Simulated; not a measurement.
# Tl2Ge2Ca, r2SCAN: a self-consistent calculation at fixed positions

Program: an electronic-structure code (development build), plane waves with its own PAW datasets. The cell is a crystal's, with a point defect. It was generated, and needn't be a real material.

## Input

Lengths are in Å, energies in eV and positions fractional. Keys for the starting density, mixing and convergence are left out.

```yaml
crystal:
  lattice:
    - [-0.043716, 4.563099, 0.021364]
    - [4.524139, -0.043716, 0.009612]
    - [2.227826, 2.232162, -5.93448]
  atoms:
    - { symbol: Tl, position: [0.381525, 0.366751, 0.229324] }
    - { symbol: Ge, position: [0.576395, 0.616325, 0.78158] }
    - { symbol: Ca, position: [0.040803, 0.057819, 0.003904] }
    - { symbol: Ge, position: [0.750577, 0.250426, 0.482743] }
    - { symbol: Tl, position: [0.267572, 0.715085, 0.521027] }
kpoints:
  mp_grid: { grid: [4, 4, 3], shift: [0.5, 0.5, 0.0] }
magnetization:
  spin_polarized: false
scf:
  occupations: { method: fermi_dirac }
  lower_state_search: "off"
hamiltonian:
  pseudopotentials: { kind: paw }
  xc: r2scan
basis:
  ecutwfc: 500
```

## Result

- Free energy: -33343.6926 eV per cell, -6668.7385 eV per atom (its zero depends on the PAW datasets)
- Energy extrapolated to zero smearing: -33343.6633 eV per cell
- Valence electrons: 64
- k-points at the start of the run: 24
- Spin: not polarised

Electrons near each atom are the smooth valence density's integral over a sphere (radii in Å: Tl 1.40, Ge 1.40, Ca 1.40). The spheres may overlap, only waves up to 11 Å⁻¹ are summed, and the values aren't ionic charges.

| Atom | Electrons |
|---|---|
| Tl 1 | 11.56 |
| Ge 2 | 12.94 |
| Ca 3 | 8.33 |
| Ge 4 | 12.81 |
| Tl 5 | 11.50 |

Long-wave Fourier components of the smooth valence density, as its integral over the cell times exp(-iG·r), in electrons:

| h k l | d, Å | Re | Im |
|---|---|---|---|
| 0 0 1 | 5.950 | -11.1 | 1.39 |
| 1 0 0 | 4.273 | -11.2 | -0.67 |
| 1 0 1 | 4.247 | -4.21 | -7.26 |
| 0 1 0 | 4.234 | -10.2 | -4.15 |
| 0 1 1 | 4.222 | -10.7 | -2.15 |
| 1 -1 0 | 3.244 | 5.85 | 4.88 |
| 1 1 1 | 3.182 | 4.35 | -1.72 |
| 1 0 -1 | 3.007 | 10.9 | -0.34 |
| 0 1 -1 | 2.989 | 18.0 | 4.35 |
| 1 0 2 | 2.980 | 10.6 | -0.30 |
| 0 1 2 | 2.976 | 14.6 | -7.36 |
| 0 0 2 | 2.975 | 5.92 | 1.98 |
| 1 -1 -1 | 2.852 | 26.5 | -3.67 |
| 1 -1 1 | 2.844 | 20.2 | 1.38 |

This state isn't known to be the ground state.
